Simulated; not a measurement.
# CoC2N2S2, r2SCAN +U: a self-consistent calculation at fixed positions

Program: an electronic-structure code (development build), plane waves with its own PAW datasets. The cell matches entry 4330304 of the Crystallography Open Database, at 0.969 times its volume per atom.

## Input

Lengths are in Å, energies in eV and positions fractional. Keys for the starting density, mixing and convergence are left out.

```yaml
crystal:
  lattice:
    - [5.24205357, 1.84286934, 0.0]
    - [5.24205357, -1.84286934, 0.0]
    - [1.66750922, 0.0, -5.86861252]
  atoms:
    - { symbol: Co, position: [0.0, 0.0, 0.0] }
    - { symbol: C, position: [0.76443, 0.76443, 0.78138] }
    - { symbol: C, position: [0.23557, 0.23557, 0.21862] }
    - { symbol: "N", position: [0.86195, 0.86195, 0.82706] }
    - { symbol: "N", position: [0.13805, 0.13805, 0.17294] }
    - { symbol: S, position: [0.61852, 0.61852, 0.73194] }
    - { symbol: S, position: [0.38148, 0.38148, 0.26806] }
kpoints:
  mp_grid: { grid: [5, 5, 3], shift: [0.0, 0.0, 0.5] }
magnetization:
  spin_polarized: true
scf:
  occupations: { method: cold, width: 0.0804 }
hamiltonian:
  pseudopotentials: { kind: paw }
  xc: r2scan
  hubbard:
    projectors: all-electron-ortho-atomic
    sites: [{ species: Co, l: d, u_eff: 4.96 }]
basis:
  ecutwfc: 500
```

## Result

- Free energy: -8214.0256 eV per cell, -1173.4322 eV per atom (its zero depends on the PAW datasets)
- Energy extrapolated to zero smearing: -8214.0256 eV per cell
- Valence electrons: 47
- k-points at the start of the run: 38 (the crystal's symmetry wasn't imposed)
- Spin: collinear
- Total spin moment of the cell: about 3.0 μB

Electrons near each atom are the smooth valence density's integral over a sphere (radii in Å: Co 1.39, C 1.06, N 1.02, S 1.32). The spheres may overlap, only waves up to 11 Å⁻¹ are summed, and the values aren't ionic charges. The spin moments are the program's own, from other spheres that don't overlap.

| Atom | Electrons | Spin moment, μB |
|---|---|---|
| Co 1 | 16.32 | 2.56 |
| C 2 | 5.00 | 0.00 |
| C 3 | 5.00 | 0.00 |
| N 4 | 5.48 | 0.02 |
| N 5 | 5.48 | 0.02 |
| S 6 | 5.73 | 0.03 |
| S 7 | 5.73 | 0.03 |

Eigenvalues of the Hubbard occupation matrices (spin up; spin down):

- Co 1 3d: 0.99 0.99 0.99 1.00 1.00; 0.03 0.11 0.14 0.98 0.99

Long-wave Fourier components of the smooth valence density, as its integral over the cell times exp(-iG·r), in electrons:

| h k l | d, Å | Re | Im |
|---|---|---|---|
| 0 0 1 | 5.869 | 19.8 | 0.00 |
| 1 1 0 | 5.043 | 7.92 | 0.00 |
| 1 1 1 | 4.477 | 12.3 | 0.00 |
| 0 1 0 | 3.462 | 13.9 | 0.00 |
| 1 0 0 | 3.462 | 13.9 | 0.00 |
| 1 1 -1 | 3.393 | 12.7 | 0.00 |
| 0 1 1 | 3.112 | 2.35 | 0.00 |
| 1 0 1 | 3.112 | 2.35 | 0.00 |
| 0 0 2 | 2.934 | -0.18 | 0.00 |
| 1 1 2 | 2.905 | 9.61 | 0.00 |
| 0 1 -1 | 2.866 | 26.2 | 0.00 |
| 1 0 -1 | 2.866 | 26.2 | 0.00 |
| 2 2 1 | 2.587 | 13.7 | 0.00 |
| 2 2 0 | 2.521 | 5.24 | 0.00 |

This state isn't known to be the ground state.
